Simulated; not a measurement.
# Mg2B4, a composed functional: a self-consistent calculation at fixed positions

Program: an electronic-structure code (development build), plane waves with its own PAW datasets. The cell is strained, with displaced atoms. It was generated, and needn't be a real material.

## Input

Lengths are in Å, energies in eV and positions fractional. Keys for the starting density, mixing and convergence are left out.

```yaml
crystal:
  lattice:
    - [1.460047, 2.817308, -3.52669]
    - [-1.451501, 2.759994, -0.039783]
    - [1.314676, 2.628618, 3.319635]
  atoms:
    - { symbol: Mg, position: [0.006498, 0.016467, 0.979463] }
    - { symbol: Mg, position: [0.510675, 0.983374, 0.518676] }
    - { symbol: B, position: [0.401217, 0.362262, 0.916437] }
    - { symbol: B, position: [0.912156, 0.298985, 0.420702] }
    - { symbol: B, position: [0.087834, 0.678884, 0.58821] }
    - { symbol: B, position: [0.568847, 0.652453, 0.079366] }
kpoints:
  mp_grid: { grid: [4, 7, 5], shift: [0.5, 0.5, 0.0] }
magnetization:
  spin_polarized: false
scf:
  occupations: { method: fermi_dirac }
  lower_state_search: "off"
hamiltonian:
  pseudopotentials: { kind: paw }
  xc:
    exchange: { pbe: { weight: 1.0, kappa: 0.652, mu: 0.1021 } }
    correlation: lda
basis:
  ecutwfc: 420
```

## Result

- Free energy: -4456.8968 eV per cell, -742.8161 eV per atom (its zero depends on the PAW datasets)
- Energy extrapolated to zero smearing: -4456.8758 eV per cell
- Valence electrons: 32
- k-points at the start of the run: 70
- Spin: not polarised

Electrons near each atom are the smooth valence density's integral over a sphere (radii in Å: Mg 1.40, B 1.15). The spheres may overlap, only waves up to 11 Å⁻¹ are summed, and the values aren't ionic charges.

| Atom | Electrons |
|---|---|
| Mg 1 | 9.56 |
| Mg 2 | 9.52 |
| B 3 | 3.48 |
| B 4 | 3.39 |
| B 5 | 3.53 |
| B 6 | 3.36 |

Long-wave Fourier components of the smooth valence density, as its integral over the cell times exp(-iG·r), in electrons:

| h k l | d, Å | Re | Im |
|---|---|---|---|
| 1 0 0 | 4.155 | -0.02 | -0.13 |
| 0 0 1 | 3.909 | 0.01 | 2.12 |
| 1 0 -1 | 3.417 | 7.87 | -1.31 |
| 1 1 0 | 2.852 | 0.83 | -1.20 |
| 0 1 1 | 2.806 | -0.85 | 0.24 |
| 1 1 1 | 2.738 | 11.0 | -0.79 |
| 0 1 0 | 2.546 | 10.9 | 0.03 |
| 1 0 1 | 2.491 | 10.9 | -0.71 |
| 2 1 0 | 2.196 | 13.7 | -1.15 |
| 2 0 -1 | 2.124 | -0.15 | -0.98 |
| 0 1 2 | 2.082 | 13.0 | 0.14 |
| 2 0 0 | 2.078 | 12.9 | -1.15 |
| 1 -1 -1 | 2.056 | 12.9 | -0.61 |
| 1 1 -1 | 2.027 | 12.4 | -0.61 |

This state isn't known to be the ground state.
